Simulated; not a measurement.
# Re2Ge2B2, PBE: a self-consistent calculation at fixed positions

Program: an electronic-structure code (development build), plane waves with its own PAW datasets. The cell is a known structure type with other elements put in, at an estimated volume. It was generated, and needn't be a real material.

## Input

Lengths are in Å, energies in eV and positions fractional. Keys for the starting density, mixing and convergence are left out.

```yaml
crystal:
  lattice:
    - [2.953984, 0.0, 0.0]
    - [0.0, 2.953984, 0.0]
    - [0.0, 0.0, 7.448308]
  atoms:
    - { symbol: Re, position: [0.75, 0.75, 0.73063] }
    - { symbol: Re, position: [0.25, 0.25, 0.26937] }
    - { symbol: Ge, position: [0.25, 0.25, 0.9146] }
    - { symbol: Ge, position: [0.75, 0.75, 0.0854] }
    - { symbol: B, position: [0.75, 0.75, 0.4152] }
    - { symbol: B, position: [0.25, 0.25, 0.5848] }
kpoints:
  mp_grid: { grid: [6, 6, 3], shift: [0.0, 0.0, 0.5] }
magnetization:
  spin_polarized: false
scf:
  occupations: { method: gaussian, width: 0.013 }
  lower_state_search: "off"
hamiltonian:
  pseudopotentials: { kind: paw }
  xc: pbe
basis:
  ecutwfc: 420
```

## Result

- Free energy: -30634.6792 eV per cell, -5105.7799 eV per atom (its zero depends on the PAW datasets)
- Energy extrapolated to zero smearing: -30634.6790 eV per cell
- Valence electrons: 64
- k-points at the start of the run: 20
- Spin: not polarised

Electrons near each atom are the smooth valence density's integral over a sphere (radii in Å: Re 1.40, Ge 1.40, B 1.15). The spheres may overlap, only waves up to 11 Å⁻¹ are summed, and the values aren't ionic charges.

| Atom | Electrons |
|---|---|
| Re 1 | 14.28 |
| Re 2 | 14.28 |
| Ge 3 | 14.14 |
| Ge 4 | 14.14 |
| B 5 | 2.74 |
| B 6 | 2.74 |

Long-wave Fourier components of the smooth valence density, as its integral over the cell times exp(-iG·r), in electrons:

| h k l | d, Å | Re | Im |
|---|---|---|---|
| 0 0 1 | 7.448 | 14.5 | 0.00 |
| 0 0 2 | 3.724 | -7.40 | 0.00 |
| 0 1 1 | 2.746 | -4.31 | 0.00 |
| 0 1 -1 | 2.746 | 4.31 | 0.00 |
| 1 0 1 | 2.746 | -4.31 | 0.00 |
| 1 0 -1 | 2.746 | 4.31 | 0.00 |
| 0 0 3 | 2.483 | 3.91 | 0.00 |
| 0 1 2 | 2.314 | 15.8 | 0.00 |
| 0 1 -2 | 2.314 | -15.8 | 0.00 |
| 1 0 2 | 2.314 | 15.8 | 0.00 |
| 1 0 -2 | 2.314 | -15.8 | 0.00 |
| 1 1 0 | 2.089 | -26.1 | 0.00 |
| 1 -1 0 | 2.089 | 26.1 | 0.00 |
| 1 1 1 | 2.011 | -10.7 | 0.00 |

This state isn't known to be the ground state.
